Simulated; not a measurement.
# PbGeS4Li2, r2SCAN: a self-consistent calculation at fixed positions

Program: an electronic-structure code (development build), plane waves with its own PAW datasets. The cell is a slab in vacuum. It was generated, and needn't be a real material.

## Input

Lengths are in Å, energies in eV and positions fractional. Keys for the starting density, mixing and convergence are left out.

```yaml
crystal:
  lattice:
    - [5.935726, 0.0, 0.0]
    - [2.347627, -5.412626, 0.0]
    - [0.0, 0.0, 15.44263]
  atoms:
    - { symbol: Pb, position: [0.769112, 0.80876, 0.16081] }
    - { symbol: Ge, position: [0.503943, 0.485912, 0.007348] }
    - { symbol: S, position: [0.021959, 0.495333, 0.308346] }
    - { symbol: S, position: [0.129604, 0.51238, 0.015805] }
    - { symbol: S, position: [0.683726, 0.32782, 0.119783] }
    - { symbol: S, position: [0.24427, 0.895393, 0.208276] }
    - { symbol: Li, position: [0.127122, 0.151728, 0.084594] }
    - { symbol: Li, position: [0.396511, 0.468264, 0.240284] }
kpoints:
  mp_grid: { grid: [4, 4, 1], shift: [0.5, 0.5, 0.0] }
magnetization:
  spin_polarized: false
scf:
  occupations: { method: fermi_dirac }
  lower_state_search: "off"
hamiltonian:
  pseudopotentials: { kind: paw }
  xc: r2scan
basis:
  ecutwfc: 500
```

## Result

- Free energy: -20258.7820 eV per cell, -2532.3478 eV per atom (its zero depends on the PAW datasets)
- Energy extrapolated to zero smearing: -20258.6570 eV per cell
- Valence electrons: 58
- k-points at the start of the run: 8
- Spin: not polarised

Electrons near each atom are the smooth valence density's integral over a sphere (radii in Å: Pb 1.40, Ge 1.40, S 1.32, Li 1.40). The spheres may overlap, only waves up to 11 Å⁻¹ are summed, and the values aren't ionic charges.

| Atom | Electrons |
|---|---|
| Pb 1 | 11.78 |
| Ge 2 | 13.15 |
| S 3 | 4.96 |
| S 4 | 5.33 |
| S 5 | 5.52 |
| S 6 | 5.12 |
| Li 7 | 2.76 |
| Li 8 | 2.74 |

Long-wave Fourier components of the smooth valence density, as its integral over the cell times exp(-iG·r), in electrons:

| h k l | d, Å | Re | Im |
|---|---|---|---|
| 0 0 1 | 15.443 | 33.0 | -32.1 |
| 0 0 2 | 7.721 | 3.17 | -20.4 |
| 1 0 0 | 5.446 | -4.65 | 3.51 |
| 0 1 0 | 5.413 | -17.1 | 5.91 |
| 0 0 3 | 5.147 | 2.71 | -2.47 |
| 1 0 1 | 5.136 | -5.48 | 0.19 |
| 1 0 -1 | 5.136 | -13.9 | 6.26 |
| 0 1 1 | 5.108 | -5.54 | 2.34 |
| 0 1 -1 | 5.108 | -19.4 | -0.69 |
| 1 1 0 | 4.947 | 3.52 | 5.30 |
| 1 1 1 | 4.712 | 11.1 | 8.25 |
| 1 1 -1 | 4.712 | 7.24 | -0.88 |
| 1 0 2 | 4.450 | -0.99 | 0.61 |
| 1 0 -2 | 4.450 | -18.8 | -4.70 |

This state isn't known to be the ground state.
